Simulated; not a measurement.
# Ca2Al7Ag2, a composed functional: a self-consistent calculation at fixed positions

Program: an electronic-structure code (development build), plane waves with its own PAW datasets. The cell is a crystal's, with a point defect. It was generated, and needn't be a real material.

## Input

Lengths are in Å, energies in eV and positions fractional. Keys for the starting density, mixing and convergence are left out.

```yaml
crystal:
  lattice:
    - [2.833056, 4.763972, -0.097301]
    - [-2.693894, 4.683626, 0.083038]
    - [-0.333226, -3.162297, 8.735239]
  atoms:
    - { symbol: Ca, position: [0.145371, 0.147479, 0.436803] }
    - { symbol: Ca, position: [0.864911, 0.85778, 0.572579] }
    - { symbol: Al, position: [0.583005, 0.585562, 0.264637] }
    - { symbol: Al, position: [0.08335, 0.567546, 0.254888] }
    - { symbol: Al, position: [0.586579, 0.085226, 0.24811] }
    - { symbol: Al, position: [0.904021, 0.430149, 0.744913] }
    - { symbol: Al, position: [0.42027, 0.419521, 0.751325] }
    - { symbol: Al, position: [0.422198, 0.906641, 0.742508] }
    - { symbol: Al, position: [0.493924, 0.512027, 0.501193] }
    - { symbol: Ag, position: [0.359842, 0.32308, 0.012393] }
    - { symbol: Ag, position: [0.66371, 0.675387, 0.999875] }
kpoints:
  mp_grid: { grid: [4, 4, 2], shift: [0.5, 0.0, 0.0] }
magnetization:
  spin_polarized: false
scf:
  occupations: { method: methfessel_paxton, width: 0.1032 }
  lower_state_search: "off"
hamiltonian:
  pseudopotentials: { kind: paw }
  xc: { exchange: slater, correlation: pbe }
basis:
  ecutwfc: 420
```

## Result

- Free energy: -21811.8193 eV per cell, -1982.8927 eV per atom (its zero depends on the PAW datasets)
- Energy extrapolated to zero smearing: -21811.8195 eV per cell
- Valence electrons: 79
- k-points at the start of the run: 16
- Spin: not polarised

Electrons near each atom are the smooth valence density's integral over a sphere (radii in Å: Ca 1.40, Al 1.40, Ag 1.40). The spheres may overlap, only waves up to 11 Å⁻¹ are summed, and the values aren't ionic charges.

| Atom | Electrons |
|---|---|
| Ca 1 | 8.62 |
| Ca 2 | 8.62 |
| Al 3 | 2.17 |
| Al 4 | 2.13 |
| Al 5 | 2.20 |
| Al 6 | 2.12 |
| Al 7 | 2.15 |
| Al 8 | 2.19 |
| Al 9 | 2.29 |
| Ag 10 | 18.12 |
| Ag 11 | 18.11 |

Long-wave Fourier components of the smooth valence density, as its integral over the cell times exp(-iG·r), in electrons:

| h k l | d, Å | Re | Im |
|---|---|---|---|
| 0 0 1 | 8.716 | 16.4 | -0.87 |
| 1 0 0 | 4.697 | -12.9 | 1.20 |
| 0 1 0 | 4.675 | -9.23 | 0.00 |
| 1 1 -1 | 4.648 | -10.9 | 0.39 |
| 1 0 -1 | 4.614 | -20.7 | 0.79 |
| 1 1 0 | 4.439 | -17.7 | 0.99 |
| 0 0 2 | 4.358 | 33.5 | -2.88 |
| 0 1 -1 | 4.351 | -15.4 | -0.76 |
| 0 1 1 | 3.922 | -24.1 | 0.79 |
| 1 1 -2 | 3.831 | -25.2 | -0.39 |
| 1 0 1 | 3.779 | -27.3 | 2.63 |
| 1 0 -2 | 3.653 | -15.8 | -0.23 |
| 1 1 1 | 3.502 | -13.8 | 1.81 |
| 0 1 -2 | 3.406 | -11.7 | -0.69 |

This state isn't known to be the ground state.
